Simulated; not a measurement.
# Ce2, PBE: a self-consistent calculation at fixed positions

Program: an electronic-structure code (development build), plane waves with its own PAW datasets. The cell is strained, with displaced atoms. It was generated, and needn't be a real material.

## Input

Lengths are in Å, energies in eV and positions fractional. Keys for the starting density, mixing and convergence are left out.

```yaml
crystal:
  lattice:
    - [1.56700323, 2.98683757, -0.0045301]
    - [1.582381, -2.99475813, -0.00273275]
    - [0.01231445, 0.00156965, -5.19871483]
  atoms:
    - { symbol: Ce, position: [0.05027052, 0.84848638, 0.74533925], spin: 1.0 }
    - { symbol: Ce, position: [0.93271354, 0.14062438, 0.23854895], spin: 1.0 }
kpoints:
  mp_grid: { grid: [6, 6, 4], shift: [0.0, 0.5, 0.5] }
magnetization:
  spin_polarized: true
scf:
  occupations: { method: fermi_dirac }
hamiltonian:
  pseudopotentials: { kind: paw }
  xc: pbe
basis:
  ecutwfc: 420
```

## Result

- Free energy: -13151.1101 eV per cell, -6575.5550 eV per atom (its zero depends on the PAW datasets)
- Energy extrapolated to zero smearing: -13151.0083 eV per cell
- Valence electrons: 24
- k-points at the start of the run: 72
- Spin: collinear, with every site's spin moment under 0.01 μB

Electrons near each atom are the smooth valence density's integral over a sphere (radii in Å: Ce 1.40). The spheres may overlap, only waves up to 11 Å⁻¹ are summed, and the values aren't ionic charges.

| Atom | Electrons |
|---|---|
| Ce 1 | 9.75 |
| Ce 2 | 9.75 |

Long-wave Fourier components of the smooth valence density, as its integral over the cell times exp(-iG·r), in electrons:

| h k l | d, Å | Re | Im |
|---|---|---|---|
| 0 0 1 | 5.199 | 0.38 | 0.02 |
| 1 -1 0 | 2.991 | 2.60 | 0.05 |
| 0 1 0 | 2.792 | 4.91 | 0.17 |
| 1 0 0 | 2.781 | 7.41 | 0.40 |
| 0 0 2 | 2.599 | -6.69 | -0.68 |
| 1 -1 1 | 2.593 | 6.47 | 0.45 |
| 1 -1 -1 | 2.592 | -6.37 | 0.20 |
| 0 1 1 | 2.464 | -4.61 | -0.39 |
| 1 0 1 | 2.457 | 2.23 | 0.23 |
| 0 1 -1 | 2.456 | 4.77 | -0.08 |
| 1 0 -1 | 2.448 | -1.96 | -0.01 |
| 1 -1 2 | 1.962 | -0.58 | -0.07 |
| 1 -1 -2 | 1.961 | -0.79 | 0.06 |
| 0 1 2 | 1.906 | -1.43 | -0.20 |

This state isn't known to be the ground state. An open f shell has many self-consistent states, and a run often ends in a higher one.
